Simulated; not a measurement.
# In2Te4Ag2, r2SCAN: a self-consistent calculation at fixed positions

Program: an electronic-structure code (development build), plane waves with its own PAW datasets. The cell is a crystal's, with a point defect. It was generated, and needn't be a real material.

## Input

Lengths are in Å, energies in eV and positions fractional. Keys for the starting density, mixing and convergence are left out.

```yaml
crystal:
  lattice:
    - [0.007805, 6.509674, 0.038686]
    - [6.440916, 0.007805, 0.030286]
    - [3.194781, 3.220954, -6.315536]
  atoms:
    - { symbol: In, position: [0.487095, 0.492034, 0.011448] }
    - { symbol: In, position: [0.220797, 0.735769, 0.505942] }
    - { symbol: Te, position: [0.408907, 0.363869, 0.691673] }
    - { symbol: Te, position: [0.639373, 0.121963, 0.215382] }
    - { symbol: Te, position: [0.803072, 0.806443, 0.804094] }
    - { symbol: Ag, position: [0.122116, 0.603014, 0.270229] }
    - { symbol: Te, position: [0.014047, 0.038642, 0.968233] }
    - { symbol: Ag, position: [0.719864, 0.237054, 0.503481] }
kpoints:
  mp_grid: { grid: [3, 3, 3], shift: [0.5, 0.5, 0.0] }
magnetization:
  spin_polarized: false
scf:
  occupations: { method: fermi_dirac }
  lower_state_search: "off"
hamiltonian:
  pseudopotentials: { kind: paw }
  xc: r2scan
basis:
  ecutwfc: 500
```

## Result

- Free energy: -54407.7007 eV per cell, -6800.9626 eV per atom (its zero depends on the PAW datasets)
- Energy extrapolated to zero smearing: -54407.6616 eV per cell
- Valence electrons: 128
- k-points at the start of the run: 14
- Spin: not polarised

Electrons near each atom are the smooth valence density's integral over a sphere (radii in Å: In 1.40, Te 1.40, Ag 1.40). The spheres may overlap, only waves up to 11 Å⁻¹ are summed, and the values aren't ionic charges.

| Atom | Electrons |
|---|---|
| In 1 | 11.69 |
| In 2 | 11.44 |
| Te 3 | 14.34 |
| Te 4 | 14.21 |
| Te 5 | 14.31 |
| Ag 6 | 18.04 |
| Te 7 | 14.13 |
| Ag 8 | 18.18 |

Long-wave Fourier components of the smooth valence density, as its integral over the cell times exp(-iG·r), in electrons:

| h k l | d, Å | Re | Im |
|---|---|---|---|
| 0 0 1 | 6.349 | -3.10 | -1.80 |
| 1 0 0 | 5.821 | -2.11 | 7.89 |
| 0 1 0 | 5.766 | -5.31 | -6.43 |
| 1 0 1 | 5.765 | -0.94 | -3.81 |
| 0 1 1 | 5.723 | 9.22 | 10.1 |
| 1 1 1 | 4.584 | 2.54 | -14.2 |
| 1 -1 0 | 4.573 | -7.03 | -0.32 |
| 1 1 0 | 3.743 | 33.2 | 47.3 |
| 1 -1 -1 | 3.714 | 36.5 | -40.5 |
| 1 -1 1 | 3.708 | 47.1 | 51.6 |
| 1 1 2 | 3.690 | 53.0 | -38.8 |
| 1 0 -1 | 3.568 | 10.5 | 7.23 |
| 0 1 -1 | 3.553 | 8.26 | 2.88 |
| 1 0 2 | 3.530 | -3.49 | 21.2 |

This state isn't known to be the ground state.
